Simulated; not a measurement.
# CdCe, a composed functional: a self-consistent calculation at fixed positions

Program: an electronic-structure code (development build), plane waves with its own PAW datasets. The cell matches entry 9008810 of the Crystallography Open Database, at 0.961 times its volume per atom.

## Input

Lengths are in Å, energies in eV and positions fractional. Keys for the starting density, mixing and convergence are left out.

```yaml
crystal:
  lattice:
    - [3.8095022, 0.0, 0.0]
    - [0.0, 3.8095022, 0.0]
    - [0.0, 0.0, 3.8095022]
  atoms:
    - { symbol: Cd, position: [0.0, 0.0, 0.0] }
    - { symbol: Ce, position: [0.5, 0.5, 0.5], spin: 1.0 }
kpoints:
  mp_grid: { grid: [3, 3, 3], shift: [0, 0, 0] }
magnetization:
  spin_polarized: true
scf:
  occupations: { method: fermi_dirac }
hamiltonian:
  pseudopotentials: { kind: paw }
  xc:
    exchange: pbe
    correlation: pbe
    exx: [{ coeff: 0.254, omega: 1.102 }, { coeff: 0.081 }]
basis:
  ecutwfc: 420
```

## Result

The hybrid ran on the mesh above. Its free energy and density were then corrected to a 5×5×5 mesh, by adding the change that a PBE run showed between the two meshes.

- Free energy: -14836.7697 eV per cell, -7418.3849 eV per atom (its zero depends on the PAW datasets)
- Valence electrons: 32
- Spin: collinear
- Total spin moment of the cell: about 1.5 μB

Electrons near each atom are the smooth valence density's integral over a sphere (radii in Å: Cd 1.40, Ce 1.40). The spheres may overlap, only waves up to 11 Å⁻¹ are summed, and the values aren't ionic charges. The spin moments are the program's own, from other spheres that don't overlap.

| Atom | Electrons | Spin moment, μB |
|---|---|---|
| Cd 1 | 18.83 | 0.02 |
| Ce 2 | 9.32 | 1.16 |

Long-wave Fourier components of the smooth valence density, as its integral over the cell times exp(-iG·r), in electrons:

| h k l | d, Å | Re | Im |
|---|---|---|---|
| 0 0 1 | 3.809 | 9.11 | 0.00 |
| 0 1 0 | 3.809 | 9.10 | 0.00 |
| 1 0 0 | 3.809 | 9.10 | 0.00 |
| 0 1 1 | 2.694 | 16.1 | 0.00 |
| 0 1 -1 | 2.694 | 16.1 | 0.00 |
| 1 0 1 | 2.694 | 16.1 | 0.00 |
| 1 0 -1 | 2.694 | 16.1 | 0.00 |
| 1 1 0 | 2.694 | 16.1 | 0.00 |
| 1 -1 0 | 2.694 | 16.1 | 0.00 |
| 1 1 1 | 2.199 | 7.96 | 0.00 |
| 1 1 -1 | 2.199 | 7.99 | 0.00 |
| 1 -1 1 | 2.199 | 7.99 | 0.00 |
| 1 -1 -1 | 2.199 | 7.99 | 0.00 |
| 0 0 2 | 1.905 | 9.93 | 0.00 |

This state isn't known to be the ground state. An open f shell has many self-consistent states, and a run often ends in a higher one.
